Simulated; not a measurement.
# Sb4S4Ni4, a composed functional: a self-consistent calculation at fixed positions

Program: an electronic-structure code (development build), plane waves with its own PAW datasets. The cell is disordered. It was generated, and needn't be a real material.

## Input

Lengths are in Å, energies in eV and positions fractional. Keys for the starting density, mixing and convergence are left out.

```yaml
crystal:
  lattice:
    - [5.728604, -0.798444, -0.386972]
    - [-0.411718, 6.692928, 0.061319]
    - [-0.573029, 0.505397, 6.221846]
  atoms:
    - { symbol: Sb, position: [0.338838, 0.746658, 0.09428] }
    - { symbol: Sb, position: [0.558417, 0.600627, 0.554334] }
    - { symbol: Sb, position: [0.874407, 0.832978, 0.891629] }
    - { symbol: Sb, position: [0.64198, 0.450317, 0.099726] }
    - { symbol: S, position: [0.284722, 0.133261, 0.982912] }
    - { symbol: S, position: [0.242612, 0.843241, 0.658576] }
    - { symbol: S, position: [0.912429, 0.170917, 0.101576] }
    - { symbol: S, position: [0.018884, 0.184526, 0.644381] }
    - { symbol: Ni, position: [0.614662, 0.208789, 0.744529] }
    - { symbol: Ni, position: [0.647105, 0.010208, 0.391274] }
    - { symbol: Ni, position: [0.308157, 0.242615, 0.367531] }
    - { symbol: Ni, position: [0.059746, 0.542408, 0.409092] }
kpoints:
  mp_grid: { grid: [3, 3, 3], shift: [0.0, 0.0, 0.0] }
magnetization:
  spin_polarized: false
scf:
  occupations: { method: fermi_dirac }
  lower_state_search: "off"
hamiltonian:
  pseudopotentials: { kind: paw }
  xc: { exchange: { rpbe: 0.25, slater: 0.75 }, correlation: pbe }
basis:
  ecutwfc: 420
```

## Result

- Free energy: -51859.6321 eV per cell, -4321.6360 eV per atom (its zero depends on the PAW datasets)
- Energy extrapolated to zero smearing: -51859.4756 eV per cell
- Valence electrons: 156
- k-points at the start of the run: 14
- Spin: not polarised

Electrons near each atom are the smooth valence density's integral over a sphere (radii in Å: Sb 1.40, S 1.32, Ni 1.38). The spheres may overlap, only waves up to 11 Å⁻¹ are summed, and the values aren't ionic charges.

| Atom | Electrons |
|---|---|
| Sb 1 | 13.04 |
| Sb 2 | 13.01 |
| Sb 3 | 13.06 |
| Sb 4 | 13.07 |
| S 5 | 5.29 |
| S 6 | 5.10 |
| S 7 | 5.22 |
| S 8 | 5.16 |
| Ni 9 | 17.31 |
| Ni 10 | 17.23 |
| Ni 11 | 17.33 |
| Ni 12 | 17.21 |

Long-wave Fourier components of the smooth valence density, as its integral over the cell times exp(-iG·r), in electrons:

| h k l | d, Å | Re | Im |
|---|---|---|---|
| 0 1 0 | 6.559 | -0.65 | -10.1 |
| 0 0 1 | 6.167 | -16.8 | -12.0 |
| 1 0 0 | 5.615 | -22.3 | 7.70 |
| 1 -1 0 | 4.722 | -6.92 | -3.95 |
| 0 1 1 | 4.644 | 5.41 | 22.2 |
| 1 0 -1 | 4.508 | 21.6 | 5.83 |
| 0 1 -1 | 4.356 | 6.58 | -0.03 |
| 1 -1 -1 | 4.111 | -4.44 | -18.6 |
| 1 1 0 | 3.920 | -2.87 | 21.1 |
| 1 0 1 | 3.869 | -13.3 | 6.41 |
| 1 -1 1 | 3.469 | 18.9 | -10.6 |
| 1 1 -1 | 3.415 | 32.2 | -33.0 |
| 0 2 0 | 3.279 | -8.82 | -17.7 |
| 1 1 1 | 3.211 | 24.8 | 5.69 |

This state isn't known to be the ground state.
